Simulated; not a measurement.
# Nd2, r2SCAN: a self-consistent calculation at fixed positions

Program: an electronic-structure code (development build), plane waves with its own PAW datasets. The system is an isolated atom, molecule or cluster in a periodic box.

## Input

Lengths are in Å, energies in eV and positions fractional. Keys for the starting density, mixing and convergence are left out.

```yaml
crystal:
  lattice:
    - [11.810174, 0.0, 0.0]
    - [0.0, 11.944171, 0.0]
    - [0.0, 0.0, 11.575745]
  atoms:
    - { symbol: Nd, position: [0.432373, 0.537233, 0.571792] }
    - { symbol: Nd, position: [0.258698, 0.768999, 0.660517] }
kpoints:
  mp_grid: { grid: [1, 1, 1], shift: [0.0, 0.0, 0.0] }
magnetization:
  spin_polarized: false
scf:
  occupations: { method: fermi_dirac }
hamiltonian:
  pseudopotentials: { kind: paw }
  xc: r2scan
basis:
  ecutwfc: 500
```

## Result

- Free energy: -14677.7488 eV per cell, -7338.8744 eV per atom (its zero depends on the PAW datasets)
- Energy extrapolated to zero smearing: -14677.2125 eV per cell
- Valence electrons: 28
- k-points at the start of the run: 1 (the crystal's symmetry wasn't imposed)
- Spin: not polarised

Electrons near each atom are the smooth valence density's integral over a sphere (radii in Å: Nd 1.40). The spheres may overlap, only waves up to 11 Å⁻¹ are summed, and the values aren't ionic charges.

| Atom | Electrons |
|---|---|
| Nd 1 | 11.47 |
| Nd 2 | 11.47 |

Long-wave Fourier components of the smooth valence density, as its integral over the cell times exp(-iG·r), in electrons:

| h k l | d, Å | Re | Im |
|---|---|---|---|
| 0 1 0 | 11.944 | -11.2 | 16.1 |
| 1 0 0 | 11.810 | -12.6 | -18.5 |
| 0 0 1 | 11.576 | -18.7 | 16.7 |
| 1 1 0 | 8.398 | 24.3 | 0.20 |
| 1 -1 0 | 8.398 | -2.63 | 6.94 |
| 0 1 1 | 8.312 | -1.60 | -13.1 |
| 0 1 -1 | 8.312 | 21.6 | -5.09 |
| 1 0 1 | 8.267 | 23.0 | 5.65 |
| 1 0 -1 | 8.267 | -2.16 | 16.6 |
| 1 1 1 | 6.798 | -15.6 | 13.7 |
| 1 1 -1 | 6.798 | -17.1 | -15.6 |
| 1 -1 1 | 6.798 | -4.58 | -11.9 |
| 1 -1 -1 | 6.798 | 0.72 | -0.38 |
| 0 2 0 | 5.972 | -0.96 | -2.59 |

This state isn't known to be the ground state.
